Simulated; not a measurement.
# HfLi2F6, r2SCAN: a self-consistent calculation at fixed positions

Program: an electronic-structure code (development build), plane waves with its own PAW datasets. The cell is strained, with displaced atoms. It was generated, and needn't be a real material.

## Input

Lengths are in Å, energies in eV and positions fractional. Keys for the starting density, mixing and convergence are left out.

```yaml
crystal:
  lattice:
    - [2.46134, 4.385815, -0.03908]
    - [-2.476912, 4.394805, 0.020319]
    - [-0.05546, -0.010113, 4.575378]
  atoms:
    - { symbol: Hf, position: [0.987622, 0.996631, 0.9997] }
    - { symbol: Li, position: [0.400828, 0.314406, 0.539382] }
    - { symbol: Li, position: [0.666383, 0.664868, 0.489243] }
    - { symbol: F, position: [0.045836, 0.302519, 0.241271] }
    - { symbol: F, position: [0.645015, 0.990399, 0.244386] }
    - { symbol: F, position: [0.316303, 0.700197, 0.230049] }
    - { symbol: F, position: [0.689341, 0.3172, 0.77127] }
    - { symbol: F, position: [0.299396, 0.970124, 0.727728] }
    - { symbol: F, position: [0.978249, 0.687655, 0.710566] }
kpoints:
  mp_grid: { grid: [4, 4, 4], shift: [0.0, 0.0, 0.0] }
magnetization:
  spin_polarized: false
scf:
  occupations: { method: fermi_dirac, width: 0.0317 }
  lower_state_search: "off"
hamiltonian:
  pseudopotentials: { kind: paw }
  xc: r2scan
basis:
  ecutwfc: 500
```

## Result

- Free energy: -21016.5623 eV per cell, -2335.1736 eV per atom (its zero depends on the PAW datasets)
- Energy extrapolated to zero smearing: -21016.5623 eV per cell
- Valence electrons: 74
- k-points at the start of the run: 36
- Spin: not polarised

Electrons near each atom are the smooth valence density's integral over a sphere (radii in Å: Hf 1.40, Li 1.40, F 0.96). The spheres may overlap, only waves up to 11 Å⁻¹ are summed, and the values aren't ionic charges.

| Atom | Electrons |
|---|---|
| Hf 1 | 24.89 |
| Li 2 | 3.38 |
| Li 3 | 3.49 |
| F 4 | 6.77 |
| F 5 | 6.78 |
| F 6 | 6.86 |
| F 7 | 6.89 |
| F 8 | 6.80 |
| F 9 | 6.78 |

Long-wave Fourier components of the smooth valence density, as its integral over the cell times exp(-iG·r), in electrons:

| h k l | d, Å | Re | Im |
|---|---|---|---|
| 0 0 1 | 4.574 | 16.5 | 0.15 |
| 1 1 0 | 4.390 | 19.8 | 0.10 |
| 0 1 0 | 4.310 | 22.2 | 2.03 |
| 1 0 0 | 4.297 | 19.3 | 0.31 |
| 1 1 -1 | 3.175 | 21.5 | -2.62 |
| 1 0 -1 | 3.169 | 21.2 | -0.20 |
| 0 1 1 | 3.167 | 18.7 | -2.38 |
| 1 1 1 | 3.160 | 20.6 | 4.58 |
| 0 1 -1 | 3.108 | 18.8 | -0.24 |
| 1 0 1 | 3.096 | 15.9 | 3.17 |
| 1 2 0 | 2.522 | 6.33 | 0.63 |
| 2 1 0 | 2.514 | 1.50 | -0.03 |
| 1 -1 0 | 2.469 | 4.59 | -0.40 |
| 0 0 2 | 2.287 | -9.34 | -4.71 |

This state isn't known to be the ground state.
